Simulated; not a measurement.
# Au2K2Sb2, a composed functional: a self-consistent calculation at fixed positions

Program: an electronic-structure code (development build), plane waves with its own PAW datasets. The cell is a known structure type with other elements put in, at an estimated volume. It was generated, and needn't be a real material.

## Input

Lengths are in Å, energies in eV and positions fractional. Keys for the starting density, mixing and convergence are left out.

```yaml
crystal:
  lattice:
    - [4.765118, 0.0, 0.0]
    - [-2.382559, 4.126717, 0.0]
    - [0.0, 0.0, 9.335454]
  atoms:
    - { symbol: Au, position: [0.0, 0.0, 0.0] }
    - { symbol: Au, position: [0.0, 0.0, 0.5] }
    - { symbol: K, position: [0.3333, 0.6667, 0.25] }
    - { symbol: K, position: [0.6666, 0.3333, 0.75] }
    - { symbol: Sb, position: [0.3333, 0.6667, 0.75] }
    - { symbol: Sb, position: [0.6666, 0.3333, 0.25] }
kpoints:
  mp_grid: { grid: [3, 3, 1], shift: [0, 0, 0] }
magnetization:
  spin_polarized: false
scf:
  occupations: { method: fermi_dirac }
hamiltonian:
  pseudopotentials: { kind: paw }
  xc:
    exchange: pbe
    correlation: pbe
    exx: { coeff: 0.387, omega: 0.169 }
basis:
  ecutwfc: 420
```

## Result

The hybrid ran on the mesh above. Its free energy and density were then corrected to a 4×4×2 mesh, by adding the change that a PBE run showed between the two meshes.

- Free energy: -42361.7839 eV per cell, -7060.2973 eV per atom (its zero depends on the PAW datasets)
- Valence electrons: 86
- k-points at the start of the run: 4
- Spin: not polarised

Electrons near each atom are the smooth valence density's integral over a sphere (radii in Å: Au 1.40, K 1.40, Sb 1.40). The spheres may overlap, only waves up to 11 Å⁻¹ are summed, and the values aren't ionic charges.

| Atom | Electrons |
|---|---|
| Au 1 | 17.62 |
| Au 2 | 17.62 |
| K 3 | 8.07 |
| K 4 | 8.07 |
| Sb 5 | 12.99 |
| Sb 6 | 12.99 |

Long-wave Fourier components of the smooth valence density, as its integral over the cell times exp(-iG·r), in electrons:

| h k l | d, Å | Re | Im |
|---|---|---|---|
| 0 0 2 | 4.668 | -5.93 | 0.00 |
| 0 1 0 | 4.127 | 12.0 | 0.00 |
| 1 0 0 | 4.127 | 12.0 | -0.01 |
| 1 -1 0 | 4.127 | 12.0 | -0.01 |
| 0 1 1 | 3.774 | -7.75 | 0.00 |
| 0 1 -1 | 3.774 | 7.75 | 0.00 |
| 1 0 1 | 3.774 | 7.76 | 0.00 |
| 1 0 -1 | 3.774 | -7.76 | 0.00 |
| 1 -1 1 | 3.774 | -7.76 | 0.00 |
| 1 -1 -1 | 3.774 | 7.76 | 0.00 |
| 0 1 2 | 3.092 | 38.2 | 0.00 |
| 0 1 -2 | 3.092 | 38.2 | 0.00 |
| 1 0 2 | 3.092 | 38.2 | 0.00 |
| 1 0 -2 | 3.092 | 38.2 | 0.00 |

This state isn't known to be the ground state.
